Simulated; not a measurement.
# NaBr6YCs2, PBE: a self-consistent calculation at fixed positions

Program: an electronic-structure code (development build), plane waves with its own PAW datasets. The cell matches entry 4344488 of the Crystallography Open Database, at 0.970 times its volume per atom.

## Input

Lengths are in Å, energies in eV and positions fractional. Keys for the starting density, mixing and convergence are left out.

```yaml
crystal:
  lattice:
    - [0.0, 5.595983, 5.595983]
    - [5.595983, 0.0, 5.595983]
    - [5.595983, 5.595983, 0.0]
  atoms:
    - { symbol: Na, position: [0.5, 0.5, 0.5] }
    - { symbol: Br, position: [0.7554, 0.2446, 0.2446] }
    - { symbol: Br, position: [0.2446, 0.7554, 0.2446] }
    - { symbol: Br, position: [0.2446, 0.7554, 0.7554] }
    - { symbol: Br, position: [0.7554, 0.2446, 0.7554] }
    - { symbol: Br, position: [0.2446, 0.2446, 0.7554] }
    - { symbol: Br, position: [0.7554, 0.7554, 0.2446] }
    - { symbol: "Y", position: [0.0, 0.0, 0.0] }
    - { symbol: Cs, position: [0.25, 0.25, 0.25] }
    - { symbol: Cs, position: [0.75, 0.75, 0.75] }
kpoints:
  mp_grid: { grid: [3, 3, 3], shift: [0.0, 0.0, 0.0] }
magnetization:
  spin_polarized: false
scf:
  occupations: { method: fermi_dirac }
  lower_state_search: "off"
hamiltonian:
  pseudopotentials: { kind: paw }
  xc: pbe
basis:
  ecutwfc: 420
```

## Result

- Free energy: -33394.1752 eV per cell, -3339.4175 eV per atom (its zero depends on the PAW datasets)
- Energy extrapolated to zero smearing: -33394.1752 eV per cell
- Valence electrons: 80
- k-points at the start of the run: 4
- Spin: not polarised

Electrons near each atom are the smooth valence density's integral over a sphere (radii in Å: Na 1.40, Br 1.40, Y 1.40, Cs 1.40). The spheres may overlap, only waves up to 11 Å⁻¹ are summed, and the values aren't ionic charges.

| Atom | Electrons |
|---|---|
| Na 1 | 8.29 |
| Br 2 | 6.14 |
| Br 3 | 6.14 |
| Br 4 | 6.14 |
| Br 5 | 6.14 |
| Br 6 | 6.14 |
| Br 7 | 6.14 |
| Y 8 | 8.87 |
| Cs 9 | 6.67 |
| Cs 10 | 6.67 |

Long-wave Fourier components of the smooth valence density, as its integral over the cell times exp(-iG·r), in electrons:

| h k l | d, Å | Re | Im |
|---|---|---|---|
| 0 0 1 | 6.462 | 1.95 | 0.00 |
| 0 1 0 | 6.462 | 1.95 | 0.00 |
| 1 0 0 | 6.462 | 1.95 | 0.00 |
| 1 1 1 | 6.462 | 1.95 | 0.00 |
| 0 1 1 | 5.596 | 14.8 | 0.00 |
| 1 0 1 | 5.596 | 14.8 | 0.00 |
| 1 1 0 | 5.596 | 14.8 | 0.00 |
| 0 1 -1 | 3.957 | 14.6 | 0.00 |
| 1 0 -1 | 3.957 | 14.6 | 0.00 |
| 1 1 2 | 3.957 | 14.6 | 0.00 |
| 1 2 1 | 3.957 | 14.6 | 0.00 |
| 1 -1 0 | 3.957 | 14.6 | 0.00 |
| 2 1 1 | 3.957 | 14.6 | 0.00 |
| 0 1 2 | 3.374 | -1.30 | 0.00 |

This state isn't known to be the ground state.
